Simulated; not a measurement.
# GdBr, a composed functional: a self-consistent calculation at fixed positions

Program: an electronic-structure code (development build), plane waves with its own PAW datasets. The cell is a known structure type with other elements put in, then strained and with its atoms displaced. It was generated, and needn't be a real material.

## Input

Lengths are in Å, energies in eV and positions fractional. Keys for the starting density, mixing and convergence are left out.

```yaml
crystal:
  lattice:
    - [-0.076612, 3.130851, 3.028921]
    - [3.201779, -0.109049, 3.061358]
    - [3.212708, 3.174217, -0.119978]
  atoms:
    - { symbol: Gd, position: [0.995515, 0.954277, 0.056767], spin: 7.0 }
    - { symbol: Br, position: [0.50176, 0.545247, 0.496239] }
kpoints:
  mp_grid: { grid: [3, 3, 3], shift: [0, 0, 0] }
magnetization:
  spin_polarized: true
scf:
  occupations: { method: fermi_dirac }
hamiltonian:
  pseudopotentials: { kind: paw }
  xc:
    exchange: pbe
    correlation: pbe
    exx: { coeff: 0.114, omega: 0.164 }
basis:
  ecutwfc: 420
```

## Result

The hybrid ran on the mesh above. Its free energy and density were then corrected to a 5×5×5 mesh, by adding the change that a PBE run showed between the two meshes.

- Free energy: -12118.7223 eV per cell, -6059.3612 eV per atom (its zero depends on the PAW datasets)
- Valence electrons: 25
- k-points at the start of the run: 14
- Spin: collinear
- Total spin moment of the cell: about 7.9 μB

Electrons near each atom are the smooth valence density's integral over a sphere (radii in Å: Gd 1.40, Br 1.40). The spheres may overlap, only waves up to 11 Å⁻¹ are summed, and the values aren't ionic charges. The spin moments are the program's own, from other spheres that don't overlap.

| Atom | Electrons | Spin moment, μB |
|---|---|---|
| Gd 1 | 15.64 | 7.26 |
| Br 2 | 6.13 | 0.04 |

Long-wave Fourier components of the smooth valence density, as its integral over the cell times exp(-iG·r), in electrons:

| h k l | d, Å | Re | Im |
|---|---|---|---|
| 0 0 1 | 3.746 | 7.52 | -4.40 |
| 0 1 0 | 3.726 | 7.90 | 4.60 |
| 1 0 0 | 3.673 | 8.21 | 0.39 |
| 1 1 1 | 3.558 | 8.20 | 0.54 |
| 0 1 1 | 3.244 | 14.1 | -1.59 |
| 1 0 1 | 3.204 | 13.5 | -3.50 |
| 1 1 0 | 3.102 | 12.9 | 2.45 |
| 1 -1 0 | 2.304 | 9.14 | -1.64 |
| 0 1 -1 | 2.285 | 7.64 | 4.28 |
| 1 0 -1 | 2.274 | 8.66 | 2.89 |
| 1 1 2 | 2.256 | 8.49 | -3.35 |
| 1 2 1 | 2.211 | 8.36 | 1.18 |
| 2 1 1 | 2.176 | 8.50 | -0.42 |
| 1 -1 -1 | 1.964 | 5.68 | 0.48 |

This state isn't known to be the ground state.
